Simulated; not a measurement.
# O12Sr, a composed functional: a self-consistent calculation at fixed positions

Program: an electronic-structure code (development build), plane waves with its own PAW datasets. The system is an isolated atom, molecule or cluster in a periodic box.

## Input

Lengths are in Å, energies in eV and positions fractional. Keys for the starting density, mixing and convergence are left out.

```yaml
crystal:
  lattice:
    - [16.784498, 0.0, 0.0]
    - [0.0, 16.666751, 0.0]
    - [0.0, 0.0, 16.472555]
  atoms:
    - { symbol: O, position: [0.595982068, 0.480650471, 0.368913977] }
    - { symbol: O, position: [0.429489149, 0.523589108, 0.350187601] }
    - { symbol: O, position: [0.539273626, 0.63505334, 0.405598824] }
    - { symbol: O, position: [0.656320695, 0.455938586, 0.523787585] }
    - { symbol: O, position: [0.594425773, 0.607295632, 0.55461021] }
    - { symbol: O, position: [0.446527067, 0.653892682, 0.538793937] }
    - { symbol: O, position: [0.551823997, 0.346107318, 0.470553772] }
    - { symbol: O, position: [0.396374783, 0.397793823, 0.446203046] }
    - { symbol: O, position: [0.343679305, 0.5450955, 0.474310162] }
    - { symbol: O, position: [0.556866393, 0.478916196, 0.649812399] }
    - { symbol: O, position: [0.464757208, 0.36530142, 0.592585312] }
    - { symbol: Sr, position: [0.49783947, 0.49429998, 0.501027302] }
    - { symbol: O, position: [0.410229096, 0.517921779, 0.632178856] }
kpoints:
  mp_grid: { grid: [1, 1, 1], shift: [0.0, 0.0, 0.0] }
magnetization:
  spin_polarized: false
scf:
  occupations: { method: fermi_dirac, width: 0.0175 }
  lower_state_search: "off"
hamiltonian:
  pseudopotentials: { kind: paw }
  xc: { exchange: { pbe: 0.88, slater: 0.12 }, correlation: pbe }
basis:
  ecutwfc: 420
```

## Result

- Free energy: -10242.7231 eV per cell, -787.9018 eV per atom (its zero depends on the PAW datasets)
- Energy extrapolated to zero smearing: -10242.6756 eV per cell
- Valence electrons: 82
- k-points at the start of the run: 1
- Spin: not polarised

Electrons near each atom are the smooth valence density's integral over a sphere (radii in Å: O 0.95, Sr 1.40). The spheres may overlap, only waves up to 11 Å⁻¹ are summed, and the values aren't ionic charges.

| Atom | Electrons |
|---|---|
| O 1 | 5.05 |
| O 2 | 5.03 |
| O 3 | 5.02 |
| O 4 | 5.03 |
| O 5 | 5.04 |
| O 6 | 5.02 |
| O 7 | 5.04 |
| O 8 | 5.07 |
| O 9 | 5.03 |
| O 10 | 5.04 |
| O 11 | 5.03 |
| Sr 12 | 8.04 |
| O 13 | 5.05 |

Long-wave Fourier components of the smooth valence density, as its integral over the cell times exp(-iG·r), in electrons:

| h k l | d, Å | Re | Im |
|---|---|---|---|
| 1 0 0 | 16.785 | -69.4 | -0.59 |
| 0 1 0 | 16.667 | -68.4 | -0.11 |
| 0 0 1 | 16.473 | -68.9 | 0.33 |
| 1 1 0 | 11.827 | 58.2 | 0.69 |
| 1 -1 0 | 11.827 | 56.3 | 0.53 |
| 1 0 1 | 11.757 | 57.5 | -0.26 |
| 1 0 -1 | 11.757 | 58.3 | 1.10 |
| 0 1 1 | 11.716 | 58.0 | 0.07 |
| 0 1 -1 | 11.716 | 55.5 | 0.42 |
| 1 1 1 | 9.607 | -48.7 | -0.07 |
| 1 1 -1 | 9.607 | -47.2 | -1.20 |
| 1 -1 1 | 9.607 | -43.8 | 0.21 |
| 1 -1 -1 | 9.607 | -48.2 | -0.71 |
| 2 0 0 | 8.392 | 39.6 | 0.79 |

This state isn't known to be the ground state.
